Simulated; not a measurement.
# In2Li2Sb2, HSE06: a self-consistent calculation at fixed positions

Program: an electronic-structure code (development build), plane waves with its own PAW datasets. The cell is a known structure type with other elements put in, then strained and with its atoms displaced. It was generated, and needn't be a real material.

## Input

Lengths are in Å, energies in eV and positions fractional. Keys for the starting density, mixing and convergence are left out.

```yaml
crystal:
  lattice:
    - [4.628464, 0.019889, -0.054424]
    - [-2.297008, 4.074396, 0.049614]
    - [-0.088292, 0.041965, 7.552492]
  atoms:
    - { symbol: In, position: [0.377004, 0.687887, 0.980925] }
    - { symbol: In, position: [0.624735, 0.283774, 0.514386] }
    - { symbol: Li, position: [0.020449, 0.041099, 0.188665] }
    - { symbol: Li, position: [0.040792, 0.004586, 0.650843] }
    - { symbol: Sb, position: [0.352258, 0.699986, 0.393125] }
    - { symbol: Sb, position: [0.705092, 0.301615, 0.922717] }
kpoints:
  mp_grid: { grid: [3, 3, 1], shift: [0, 0, 0] }
magnetization:
  spin_polarized: false
scf:
  occupations: { method: cold, width: 0.0774 }
hamiltonian:
  pseudopotentials: { kind: paw }
  xc: hse06
basis:
  ecutwfc: 420
```

## Result

The hybrid ran on the mesh above. Its free energy and density were then corrected to a 5×5×3 mesh, by adding the change that a PBE run showed between the two meshes.

- Free energy: -24590.3644 eV per cell, -4098.3941 eV per atom (its zero depends on the PAW datasets)
- Valence electrons: 62
- k-points at the start of the run: 5
- Spin: not polarised

Electrons near each atom are the smooth valence density's integral over a sphere (radii in Å: In 1.40, Li 1.40, Sb 1.40). The spheres may overlap, only waves up to 11 Å⁻¹ are summed, and the values aren't ionic charges.

| Atom | Electrons |
|---|---|
| In 1 | 11.61 |
| In 2 | 11.59 |
| Li 3 | 2.50 |
| Li 4 | 2.53 |
| Sb 5 | 13.21 |
| Sb 6 | 13.25 |

Long-wave Fourier components of the smooth valence density, as its integral over the cell times exp(-iG·r), in electrons:

| h k l | d, Å | Re | Im |
|---|---|---|---|
| 0 0 1 | 7.551 | 0.77 | 0.03 |
| 0 1 0 | 4.084 | -8.30 | -1.07 |
| 1 0 0 | 4.041 | -18.8 | 1.02 |
| 1 -1 0 | 4.011 | -19.7 | 3.31 |
| 0 0 2 | 3.775 | 23.8 | 16.1 |
| 0 1 1 | 3.609 | 7.63 | -0.13 |
| 1 0 -1 | 3.586 | 11.1 | 2.24 |
| 1 -1 -1 | 3.581 | -9.90 | 5.32 |
| 0 1 -1 | 3.575 | -12.2 | 0.46 |
| 1 0 1 | 3.541 | -7.37 | 3.97 |
| 1 -1 1 | 3.505 | 6.36 | 2.61 |
| 0 1 2 | 2.788 | -12.2 | -10.6 |
| 1 -1 -2 | 2.785 | -7.43 | 12.4 |
| 1 0 -2 | 2.780 | -15.3 | 13.2 |

This state isn't known to be the ground state.
